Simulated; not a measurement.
# Ba3Cr2O7F, r2SCAN: a self-consistent calculation at fixed positions

Program: an electronic-structure code (development build), plane waves with its own PAW datasets. The cell is a crystal's, with a point defect. It was generated, and needn't be a real material.

## Input

Lengths are in Å, energies in eV and positions fractional. Keys for the starting density, mixing and convergence are left out.

```yaml
crystal:
  lattice:
    - [5.992406, 0.049217, -0.052862]
    - [-3.047596, 1.5058, 7.318278]
    - [2.95358, -4.982284, 0.070261]
  atoms:
    - { symbol: Ba, position: [0.009209, 0.998926, 0.000523] }
    - { symbol: Ba, position: [0.195282, 0.603022, 0.207222] }
    - { symbol: Ba, position: [0.80949, 0.377468, 0.777032] }
    - { symbol: Cr, position: [0.409592, 0.226988, 0.401347], spin: 3.0 }
    - { symbol: Cr, position: [0.599682, 0.77276, 0.58979], spin: 3.0 }
    - { symbol: O, position: [0.719372, 0.714104, 0.731654] }
    - { symbol: F, position: [0.732325, 0.6926, 0.239747] }
    - { symbol: O, position: [0.217761, 0.696094, 0.73298] }
    - { symbol: O, position: [0.278455, 0.297112, 0.26386] }
    - { symbol: O, position: [0.748274, 0.301384, 0.274141] }
    - { symbol: O, position: [0.267399, 0.294218, 0.754026] }
    - { symbol: O, position: [0.326857, 0.980888, 0.325239] }
    - { symbol: O, position: [0.669966, 0.017696, 0.67055] }
kpoints:
  mp_grid: { grid: [4, 3, 4], shift: [0.0, 0.5, 0.0] }
magnetization:
  spin_polarized: true
scf:
  occupations: { method: gaussian, width: 0.0339 }
hamiltonian:
  pseudopotentials: { kind: paw }
  xc: r2scan
total_charge: 1
basis:
  ecutwfc: 500
```

## Result

- Free energy: -29470.5602 eV per cell, -2266.9662 eV per atom (its zero depends on the PAW datasets)
- Energy extrapolated to zero smearing: -29470.5577 eV per cell
- Valence electrons: 106
- k-points at the start of the run: 26
- Spin: collinear
- Total spin moment of the cell: about 2.0 μB

Electrons near each atom are the smooth valence density's integral over a sphere (radii in Å: Ba 1.40, Cr 1.40, O 0.95, F 0.96). The spheres may overlap, only waves up to 11 Å⁻¹ are summed, and the values aren't ionic charges. The spin moments are the program's own, from other spheres that don't overlap.

| Atom | Electrons | Spin moment, μB |
|---|---|---|
| Ba 1 | 7.28 | 0.00 |
| Ba 2 | 7.29 | 0.00 |
| Ba 3 | 7.30 | 0.00 |
| Cr 4 | 15.60 | 0.48 |
| Cr 5 | 15.47 | 1.08 |
| O 6 | 5.79 | -0.02 |
| F 7 | 6.79 | 0.03 |
| O 8 | 5.60 | 0.00 |
| O 9 | 5.70 | -0.01 |
| O 10 | 5.69 | -0.01 |
| O 11 | 5.65 | -0.01 |
| O 12 | 5.55 | -0.04 |
| O 13 | 5.59 | -0.04 |

Long-wave Fourier components of the smooth valence density, as its integral over the cell times exp(-iG·r), in electrons:

| h k l | d, Å | Re | Im |
|---|---|---|---|
| 0 1 0 | 7.319 | 0.46 | 0.21 |
| 1 0 0 | 5.001 | -15.8 | 0.99 |
| 1 -1 1 | 4.966 | -18.6 | -1.68 |
| 0 0 1 | 4.919 | -17.2 | -1.16 |
| 1 -1 0 | 4.747 | 10.9 | -1.10 |
| 1 0 1 | 4.636 | 10.2 | 0.18 |
| 0 1 -1 | 4.489 | 10.1 | -0.96 |
| 0 1 1 | 3.770 | -16.6 | 1.31 |
| 1 -2 1 | 3.729 | -16.9 | 0.65 |
| 1 1 0 | 3.703 | -19.5 | 0.83 |
| 0 2 0 | 3.660 | -29.0 | -0.53 |
| 1 -2 0 | 3.408 | 21.3 | -2.08 |
| 1 1 1 | 3.337 | 19.8 | 0.39 |
| 0 2 -1 | 3.240 | 20.9 | -0.04 |

This state isn't known to be the ground state.
